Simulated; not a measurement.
# F3Fe2Rb2, r2SCAN with spin-orbit coupling: a self-consistent calculation at fixed positions

Program: an electronic-structure code (development build), plane waves with its own PAW datasets. The cell is a known structure type with other elements put in, at an estimated volume. It was generated, and needn't be a real material.

## Input

Lengths are in Å, energies in eV and positions fractional. Keys for the starting density, mixing and convergence are left out.

```yaml
crystal:
  lattice:
    - [2.90122, 5.025059, 0.0]
    - [-2.90122, 5.025059, 0.0]
    - [0.0, -3.350036, 4.79914]
  atoms:
    - { symbol: F, position: [0.0, 0.0, 0.5] }
    - { symbol: F, position: [0.5, 0.0, 0.5] }
    - { symbol: F, position: [0.0, 0.5, 0.5] }
    - { symbol: Fe, position: [0.2351, 0.2351, 0.7053], spin: 4, spin_axis: [0.0, -0.57239, 0.81998] }
    - { symbol: Fe, position: [0.7649, 0.7649, 0.2947], spin: 4, spin_axis: [0.0, -0.57239, 0.81998] }
    - { symbol: Rb, position: [0.0, 0.0, 0.0] }
    - { symbol: Rb, position: [0.5, 0.5, 0.5] }
kpoints:
  mp_grid: { grid: [4, 4, 4], shift: [0.0, 0.0, 0.0] }
magnetization:
  noncollinear: true
  spin_orbit: true
scf:
  occupations: { method: fermi_dirac, width: 0.0883 }
hamiltonian:
  pseudopotentials: { kind: paw_fr }
  xc: r2scan
total_charge: -2
basis:
  ecutwfc: 500
```

## Result

- Free energy: -17930.1341 eV per cell, -2561.4477 eV per atom (its zero depends on the PAW datasets)
- Energy extrapolated to zero smearing: -17930.0917 eV per cell
- Valence electrons: 73
- k-points at the start of the run: 24
- Spin: spinor wavefunctions
- Total spin moment of the cell: about (0.0, -3.5, 5.0) μB

Electrons near each atom are the smooth valence density's integral over a sphere (radii in Å: F 0.96, Fe 1.40, Rb 1.40). The spheres may overlap, only waves up to 11 Å⁻¹ are summed, and the values aren't ionic charges. The spin moments are the program's own, under a smooth weight round each atom that overlaps its neighbours', so an atom can show some of a neighbour's spin and they needn't add up to the total.

| Atom | Electrons | Spin moment (x, y, z), μB |
|---|---|---|
| F 1 | 6.83 | 0.00, -0.19, 0.28 |
| F 2 | 6.83 | 0.00, -0.19, 0.28 |
| F 3 | 6.83 | 0.00, -0.19, 0.28 |
| Fe 4 | 15.86 | 0.00, -1.61, 2.31 |
| Fe 5 | 15.86 | 0.00, -1.61, 2.31 |
| Rb 6 | 7.58 | 0.00, 0.02, -0.02 |
| Rb 7 | 7.56 | 0.00, 0.01, -0.01 |

Long-wave Fourier components of the smooth valence density, as its integral over the cell times exp(-iG·r), in electrons:

| h k l | d, Å | Re | Im |
|---|---|---|---|
| 0 0 1 | 4.799 | -26.0 | 0.00 |
| 0 1 0 | 4.744 | 8.73 | 0.00 |
| 1 0 0 | 4.744 | 8.73 | 0.00 |
| 1 1 -1 | 4.744 | 8.73 | 0.00 |
| 1 1 0 | 4.120 | -20.9 | 0.00 |
| 0 1 -1 | 4.120 | -20.9 | 0.00 |
| 1 0 -1 | 4.120 | -20.9 | 0.00 |
| 0 1 1 | 2.926 | 23.6 | 0.00 |
| 1 0 1 | 2.926 | 23.6 | 0.00 |
| 1 1 -2 | 2.926 | 23.6 | 0.00 |
| 1 -1 0 | 2.901 | 25.1 | 0.00 |
| 1 2 -1 | 2.901 | 25.1 | 0.00 |
| 2 1 -1 | 2.901 | 25.1 | 0.00 |
| 1 1 1 | 2.498 | 14.0 | 0.00 |

This state isn't known to be the ground state.
